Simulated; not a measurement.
# Cu2Yb2As4, a composed functional: a self-consistent calculation at fixed positions

Program: an electronic-structure code (development build), plane waves with its own PAW datasets. The cell is strained, with displaced atoms. It was generated, and needn't be a real material.

## Input

Lengths are in Å, energies in eV and positions fractional. Keys for the starting density, mixing and convergence are left out.

```yaml
crystal:
  lattice:
    - [4.056172, 0.010558, -0.025395]
    - [0.010558, 3.819943, 0.043356]
    - [-0.0644, 0.109949, 9.740006]
  atoms:
    - { symbol: Cu, position: [0.754442, 0.251603, 0.490393] }
    - { symbol: Cu, position: [0.227668, 0.738963, 0.500349] }
    - { symbol: Yb, position: [0.254248, 0.259565, 0.232666] }
    - { symbol: Yb, position: [0.744367, 0.754305, 0.761206] }
    - { symbol: As, position: [0.751933, 0.253886, 0.007449] }
    - { symbol: As, position: [0.243398, 0.742568, 0.003433] }
    - { symbol: As, position: [0.760218, 0.764914, 0.333181] }
    - { symbol: As, position: [0.249612, 0.239711, 0.670276] }
kpoints:
  mp_grid: { grid: [5, 5, 2], shift: [0.5, 0.5, 0.0] }
magnetization:
  spin_polarized: false
scf:
  occupations: { method: methfessel_paxton, width: 0.1617 }
  lower_state_search: "off"
hamiltonian:
  pseudopotentials: { kind: paw }
  xc: { exchange: { slater: 0.72, rpbe: 0.28 }, correlation: lyp }
basis:
  ecutwfc: 420
```

## Result

- Free energy: -59320.4497 eV per cell, -7415.0562 eV per atom (its zero depends on the PAW datasets)
- Energy extrapolated to zero smearing: -59320.4535 eV per cell
- Valence electrons: 146
- k-points at the start of the run: 26
- Spin: not polarised

Electrons near each atom are the smooth valence density's integral over a sphere (radii in Å: Cu 1.40, Yb 1.40, As 1.40). The spheres may overlap, only waves up to 11 Å⁻¹ are summed, and the values aren't ionic charges.

| Atom | Electrons |
|---|---|
| Cu 1 | 18.61 |
| Cu 2 | 18.60 |
| Yb 3 | 22.13 |
| Yb 4 | 22.08 |
| As 5 | 13.98 |
| As 6 | 13.99 |
| As 7 | 14.24 |
| As 8 | 14.20 |

Long-wave Fourier components of the smooth valence density, as its integral over the cell times exp(-iG·r), in electrons:

| h k l | d, Å | Re | Im |
|---|---|---|---|
| 0 0 1 | 9.738 | -18.2 | -1.82 |
| 0 0 2 | 4.869 | 5.96 | -1.01 |
| 1 0 0 | 4.056 | 2.97 | 0.11 |
| 0 1 0 | 3.819 | -0.87 | -0.06 |
| 1 0 -1 | 3.761 | 12.9 | -0.23 |
| 1 0 1 | 3.727 | -17.9 | -1.85 |
| 0 1 1 | 3.583 | -18.2 | 0.45 |
| 0 1 -1 | 3.528 | 17.0 | -2.20 |
| 0 0 3 | 3.246 | 2.99 | -5.99 |
| 1 0 -2 | 3.136 | 28.7 | -0.41 |
| 1 0 2 | 3.097 | -21.1 | 0.74 |
| 0 1 2 | 3.039 | -24.0 | 0.81 |
| 0 1 -2 | 2.972 | 19.3 | -0.35 |
| 1 1 0 | 2.788 | -3.33 | 4.99 |

This state isn't known to be the ground state.
